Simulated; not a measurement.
# Ni4As4, PBE: a self-consistent calculation at fixed positions

Program: an electronic-structure code (development build), plane waves with its own PAW datasets. The cell is strained, with displaced atoms. It was generated, and needn't be a real material.

## Input

Lengths are in Å, energies in eV and positions fractional. Keys for the starting density, mixing and convergence are left out.

```yaml
crystal:
  lattice:
    - [5.5587, 3.215209, -0.080018]
    - [-1.749451, 3.03603, 0.06361]
    - [1.802033, 3.171318, 5.349898]
  atoms:
    - { symbol: Ni, position: [0.97113, 0.917742, 0.00085] }
    - { symbol: Ni, position: [0.482469, 0.500276, 0.039374] }
    - { symbol: Ni, position: [0.294972, 0.281454, 0.487099] }
    - { symbol: Ni, position: [0.759392, 0.763017, 0.507368] }
    - { symbol: As, position: [0.06356, 0.422851, 0.259731] }
    - { symbol: As, position: [0.48848, 0.900131, 0.241184] }
    - { symbol: As, position: [0.431761, 0.177527, 0.751104] }
    - { symbol: As, position: [0.010875, 0.658557, 0.680722] }
kpoints:
  mp_grid: { grid: [3, 6, 4], shift: [0.0, 0.5, 0.5] }
magnetization:
  spin_polarized: false
scf:
  occupations: { method: gaussian, width: 0.0491 }
  lower_state_search: "off"
hamiltonian:
  pseudopotentials: { kind: paw }
  xc: pbe
basis:
  ecutwfc: 420
```

## Result

- Free energy: -42783.2277 eV per cell, -5347.9035 eV per atom (its zero depends on the PAW datasets)
- Energy extrapolated to zero smearing: -42783.2251 eV per cell
- Valence electrons: 132
- k-points at the start of the run: 36
- Spin: not polarised

Electrons near each atom are the smooth valence density's integral over a sphere (radii in Å: Ni 1.38, As 1.40). The spheres may overlap, only waves up to 11 Å⁻¹ are summed, and the values aren't ionic charges.

| Atom | Electrons |
|---|---|
| Ni 1 | 17.60 |
| Ni 2 | 18.18 |
| Ni 3 | 18.48 |
| Ni 4 | 17.70 |
| As 5 | 14.17 |
| As 6 | 14.66 |
| As 7 | 14.16 |
| As 8 | 14.21 |

Long-wave Fourier components of the smooth valence density, as the integral over the cell of the density times exp(-iG·r), in electrons:

| h k l | d, Å | Re | Im |
|---|---|---|---|
| 1 0 0 | 5.568 | -3.62 | -10.5 |
| 1 0 1 | 5.447 | -5.30 | 6.39 |
| 0 0 1 | 5.354 | -5.87 | -5.81 |
| 0 1 1 | 3.364 | 4.75 | 7.64 |
| 0 1 0 | 3.295 | -5.42 | 7.90 |
| 2 0 1 | 3.210 | 36.7 | -4.56 |
| 1 0 -1 | 3.153 | -0.33 | -3.57 |
| 1 0 2 | 3.087 | 4.73 | 11.1 |
| 1 1 1 | 3.078 | 30.7 | 0.51 |
| 1 -1 0 | 3.072 | 32.7 | -9.01 |
| 2 0 0 | 2.784 | 32.7 | 16.6 |
| 2 0 2 | 2.724 | -27.8 | 0.60 |
| 1 -1 -1 | 2.715 | -27.3 | -3.96 |
| 1 1 2 | 2.690 | 28.9 | 8.97 |

This state isn't known to be the ground state. Spin polarisation was switched off, and a magnetic state may lie much lower.
